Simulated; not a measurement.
# Li4Ge2Zr, a composed functional: a self-consistent calculation at fixed positions

Program: an electronic-structure code (development build), plane waves with its own PAW datasets. The cell is disordered. It was generated, and needn't be a real material.

## Input

Lengths are in Å, energies in eV and positions fractional. Keys for the starting density, mixing and convergence are left out.

```yaml
crystal:
  lattice:
    - [4.983346, 0.378841, 0.94895]
    - [-1.010335, 4.502782, 1.559356]
    - [-0.257455, -0.301898, 5.183934]
  atoms:
    - { symbol: Li, position: [0.709567, 0.133688, 0.092575] }
    - { symbol: Li, position: [0.667687, 0.588674, 0.729453] }
    - { symbol: Li, position: [0.333168, 0.81985, 0.442601] }
    - { symbol: Li, position: [0.166066, 0.440274, 0.895405] }
    - { symbol: Ge, position: [0.964102, 0.710123, 0.201776] }
    - { symbol: Ge, position: [0.34616, 0.980524, 0.862156] }
    - { symbol: Zr, position: [0.930491, 0.158724, 0.557044] }
kpoints:
  mp_grid: { grid: [4, 4, 4], shift: [0.0, 0.0, 0.0] }
magnetization:
  spin_polarized: false
scf:
  occupations: { method: fermi_dirac, width: 0.0103 }
  lower_state_search: "off"
hamiltonian:
  pseudopotentials: { kind: paw }
  xc:
    exchange: { pbe: { weight: 1.0, kappa: 0.93, mu: 0.2085 } }
    correlation: lda
basis:
  ecutwfc: 420
```

## Result

- Free energy: -13705.5735 eV per cell, -1957.9391 eV per atom (its zero depends on the PAW datasets)
- Energy extrapolated to zero smearing: -13705.5729 eV per cell
- Valence electrons: 52
- k-points at the start of the run: 36
- Spin: not polarised

Electrons near each atom are the smooth valence density's integral over a sphere (radii in Å: Li 1.40, Ge 1.40, Zr 1.40). The spheres may overlap, only waves up to 11 Å⁻¹ are summed, and the values aren't ionic charges.

| Atom | Electrons |
|---|---|
| Li 1 | 2.98 |
| Li 2 | 2.77 |
| Li 3 | 2.87 |
| Li 4 | 2.96 |
| Ge 5 | 13.04 |
| Ge 6 | 13.09 |
| Zr 7 | 9.99 |

Long-wave Fourier components of the smooth valence density, as its integral over the cell times exp(-iG·r), in electrons:

| h k l | d, Å | Re | Im |
|---|---|---|---|
| 1 0 0 | 5.007 | 11.4 | -3.14 |
| 0 0 1 | 4.933 | 4.37 | 2.54 |
| 0 1 0 | 4.650 | 11.9 | 6.34 |
| 0 1 1 | 4.012 | 12.2 | 14.7 |
| 1 0 1 | 3.835 | 2.22 | -18.7 |
| 1 -1 0 | 3.625 | -8.93 | -9.45 |
| 1 0 -1 | 3.262 | -12.4 | 5.93 |
| 1 1 0 | 3.225 | -3.49 | -4.12 |
| 1 1 1 | 3.177 | 7.34 | 4.72 |
| 1 -1 -1 | 3.087 | 0.38 | -9.65 |
| 0 1 -1 | 2.981 | -7.50 | -2.54 |
| 1 -1 1 | 2.780 | -9.96 | -11.5 |
| 2 0 0 | 2.504 | 3.76 | 13.2 |
| 0 1 2 | 2.498 | 4.15 | -4.03 |

This state isn't known to be the ground state.
